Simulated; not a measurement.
# BiAgCs2Br6, revPBE: a self-consistent calculation at fixed positions

Program: an electronic-structure code (development build), plane waves with its own PAW datasets. The cell is a known structure type with other elements put in, at an estimated volume, with no exact symmetry. It was generated, and needn't be a real material.

## Input

Lengths are in Å, energies in eV and positions fractional. Keys for the starting density, mixing and convergence are left out.

```yaml
crystal:
  lattice:
    - [-0.02856919, 5.65063572, 5.6659734]
    - [5.64081569, -0.01483216, 5.65223636]
    - [5.62931194, 5.62539493, -0.0033294]
  atoms:
    - { symbol: Bi, position: [0.967038, 0.00425, 0.026216] }
    - { symbol: Ag, position: [0.508887, 0.494643, 0.488041] }
    - { symbol: Cs, position: [0.256517, 0.253652, 0.225915] }
    - { symbol: Cs, position: [0.747083, 0.747454, 0.727834] }
    - { symbol: Br, position: [0.245724, 0.763886, 0.244463] }
    - { symbol: Br, position: [0.269343, 0.742522, 0.7619] }
    - { symbol: Br, position: [0.717747, 0.239006, 0.765331] }
    - { symbol: Br, position: [0.74696, 0.254823, 0.229389] }
    - { symbol: Br, position: [0.249512, 0.24462, 0.739309] }
    - { symbol: Br, position: [0.759732, 0.73809, 0.243834] }
kpoints:
  mp_grid: { grid: [3, 3, 3], shift: [0.0, 0.0, 0.5] }
magnetization:
  spin_polarized: false
scf:
  occupations: { method: cold, width: 0.1287 }
  lower_state_search: "off"
hamiltonian:
  pseudopotentials: { kind: paw }
  xc: revpbe
basis:
  ecutwfc: 420
```

## Result

- Free energy: -48096.0225 eV per cell, -4809.6023 eV per atom (its zero depends on the PAW datasets)
- Energy extrapolated to zero smearing: -48096.0225 eV per cell
- Valence electrons: 94
- k-points at the start of the run: 14
- Spin: not polarised

Electrons near each atom are the smooth valence density's integral over a sphere (radii in Å: Bi 1.40, Ag 1.40, Cs 1.40, Br 1.40). The spheres may overlap, only waves up to 11 Å⁻¹ are summed, and the values aren't ionic charges.

| Atom | Electrons |
|---|---|
| Bi 1 | 12.68 |
| Ag 2 | 17.87 |
| Cs 3 | 6.69 |
| Cs 4 | 6.69 |
| Br 5 | 6.10 |
| Br 6 | 6.08 |
| Br 7 | 6.10 |
| Br 8 | 6.17 |
| Br 9 | 6.08 |
| Br 10 | 6.13 |

Long-wave Fourier components of the smooth valence density, as its integral over the cell times exp(-iG·r), in electrons:

| h k l | d, Å | Re | Im |
|---|---|---|---|
| 1 0 0 | 6.552 | -6.72 | 3.27 |
| 0 1 0 | 6.531 | -4.62 | -0.90 |
| 0 0 1 | 6.513 | -2.83 | -3.13 |
| 1 1 1 | 6.508 | -3.28 | -0.67 |
| 1 1 0 | 5.661 | 26.7 | 2.36 |
| 0 1 1 | 5.649 | 26.9 | -1.90 |
| 1 0 1 | 5.645 | 27.1 | -1.80 |
| 1 -1 0 | 4.008 | 25.2 | -0.36 |
| 1 0 -1 | 4.005 | 24.4 | 2.85 |
| 2 1 1 | 4.001 | 25.2 | 0.66 |
| 0 1 -1 | 3.994 | 25.2 | -0.98 |
| 1 2 1 | 3.993 | 25.2 | 1.83 |
| 1 1 2 | 3.979 | 25.0 | 3.61 |
| 2 1 0 | 3.419 | -7.70 | 4.10 |

This state isn't known to be the ground state.
